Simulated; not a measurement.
# H2Br2, r2SCAN: a self-consistent calculation at fixed positions

Program: an electronic-structure code (development build), plane waves with its own PAW datasets. The cell is a slab in vacuum. It was generated, and needn't be a real material.

## Input

Lengths are in Å, energies in eV and positions fractional. Keys for the starting density, mixing and convergence are left out.

```yaml
crystal:
  lattice:
    - [5.789328, 0.0, 0.0]
    - [-0.008557, -4.15035, 0.0]
    - [0.0, 0.0, 12.055426]
  atoms:
    - { symbol: H, position: [0.254938, 0.231779, 0.079638] }
    - { symbol: H, position: [0.74594, 0.746366, 0.265593] }
    - { symbol: Br, position: [0.752368, 0.250486, 0.078395] }
    - { symbol: Br, position: [0.252944, 0.754109, 0.258327] }
kpoints:
  mp_grid: { grid: [3, 4, 1], shift: [0.5, 0.5, 0.0] }
magnetization:
  spin_polarized: false
scf:
  occupations: { method: gaussian, width: 0.0288 }
  lower_state_search: "off"
hamiltonian:
  pseudopotentials: { kind: paw }
  xc: r2scan
basis:
  ecutwfc: 500
```

## Result

- Free energy: -5611.2748 eV per cell, -1402.8187 eV per atom (its zero depends on the PAW datasets)
- Energy extrapolated to zero smearing: -5611.2748 eV per cell
- Valence electrons: 16
- k-points at the start of the run: 6
- Spin: not polarised

Electrons near each atom are the smooth valence density's integral over a sphere (radii in Å: H 0.66, Br 1.40). The spheres may overlap, only waves up to 11 Å⁻¹ are summed, and the values aren't ionic charges.

| Atom | Electrons |
|---|---|
| H 1 | 0.32 |
| H 2 | 0.32 |
| Br 3 | 5.77 |
| Br 4 | 5.77 |

Long-wave Fourier components of the smooth valence density, as its integral over the cell times exp(-iG·r), in electrons:

| h k l | d, Å | Re | Im |
|---|---|---|---|
| 0 0 1 | 12.055 | 6.23 | -11.1 |
| 0 0 2 | 6.028 | -2.85 | -4.64 |
| 1 0 0 | 5.789 | -0.07 | 0.01 |
| 1 0 1 | 5.219 | -2.34 | 4.33 |
| 1 0 -1 | 5.219 | 2.45 | 4.14 |
| 1 0 2 | 4.175 | 3.63 | 5.84 |
| 1 0 -2 | 4.175 | -3.38 | 5.93 |
| 0 1 0 | 4.150 | 0.16 | 0.00 |
| 0 0 3 | 4.019 | 1.14 | -0.05 |
| 0 1 1 | 3.924 | 2.46 | -4.46 |
| 0 1 -1 | 3.924 | -2.38 | -4.20 |
| 0 1 2 | 3.418 | -3.77 | -6.06 |
| 0 1 -2 | 3.418 | 3.66 | -6.01 |
| 1 -1 0 | 3.376 | -5.78 | -0.06 |

This state isn't known to be the ground state.
